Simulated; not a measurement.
# S2O8Mn2, PBE: a self-consistent calculation at fixed positions

Program: an electronic-structure code (development build), plane waves with its own PAW datasets. The cell is strained, with displaced atoms. It was generated, and needn't be a real material.

## Input

Lengths are in Å, energies in eV and positions fractional. Keys for the starting density, mixing and convergence are left out.

```yaml
crystal:
  lattice:
    - [2.524675, 3.953262, 0.159911]
    - [2.642705, -4.030526, -0.138683]
    - [-0.0276, -0.254135, -6.753146]
  atoms:
    - { symbol: S, position: [0.369696, 0.669092, 0.765556] }
    - { symbol: S, position: [0.639117, 0.351351, 0.253315] }
    - { symbol: O, position: [0.255249, 0.760324, 0.935693] }
    - { symbol: O, position: [0.752477, 0.241667, 0.445537] }
    - { symbol: O, position: [0.796724, 0.270911, 0.047057] }
    - { symbol: O, position: [0.266557, 0.742079, 0.559842] }
    - { symbol: Mn, position: [0.992303, 0.992319, 0.013301] }
    - { symbol: Mn, position: [0.007062, 0.000524, 0.504211] }
    - { symbol: O, position: [0.708049, 0.797033, 0.740318] }
    - { symbol: O, position: [0.303831, 0.241668, 0.240876] }
    - { symbol: O, position: [0.782231, 0.705543, 0.262015] }
    - { symbol: O, position: [0.201096, 0.26256, 0.753014] }
kpoints:
  mp_grid: { grid: [4, 4, 3], shift: [0.5, 0.5, 0.0] }
magnetization:
  spin_polarized: false
scf:
  occupations: { method: fermi_dirac }
  lower_state_search: "off"
hamiltonian:
  pseudopotentials: { kind: paw }
  xc: pbe
basis:
  ecutwfc: 420
```

## Result

- Free energy: -14130.7866 eV per cell, -1177.5656 eV per atom (its zero depends on the PAW datasets)
- Energy extrapolated to zero smearing: -14130.5549 eV per cell
- Valence electrons: 90
- k-points at the start of the run: 24
- Spin: not polarised

Electrons near each atom are the smooth valence density's integral over a sphere (radii in Å: S 1.32, O 0.95, Mn 1.40). The spheres may overlap, only waves up to 11 Å⁻¹ are summed, and the values aren't ionic charges.

| Atom | Electrons |
|---|---|
| S 1 | 9.08 |
| S 2 | 8.81 |
| O 3 | 5.92 |
| O 4 | 5.87 |
| O 5 | 5.63 |
| O 6 | 5.89 |
| Mn 7 | 14.54 |
| Mn 8 | 14.47 |
| O 9 | 5.95 |
| O 10 | 5.98 |
| O 11 | 5.84 |
| O 12 | 5.62 |

Long-wave Fourier components of the smooth valence density, as its integral over the cell times exp(-iG·r), in electrons:

| h k l | d, Å | Re | Im |
|---|---|---|---|
| 0 0 1 | 6.739 | 0.00 | 0.03 |
| 0 1 0 | 4.395 | 20.2 | 0.36 |
| 1 0 0 | 4.275 | 20.0 | 0.26 |
| 1 -1 0 | 3.982 | 19.7 | 1.60 |
| 0 1 1 | 3.738 | -12.3 | 1.69 |
| 1 0 -1 | 3.692 | -10.1 | 0.37 |
| 0 1 -1 | 3.627 | 11.1 | -2.23 |
| 1 -1 -1 | 3.547 | 13.4 | 1.97 |
| 1 0 1 | 3.533 | 12.5 | -0.86 |
| 0 0 2 | 3.369 | 12.1 | -1.50 |
| 1 -1 1 | 3.321 | -13.3 | -1.28 |
| 0 1 2 | 2.718 | 20.7 | -1.96 |
| 1 0 -2 | 2.711 | 23.2 | 2.80 |
| 1 -1 -2 | 2.673 | -7.56 | 3.50 |

This state isn't known to be the ground state.
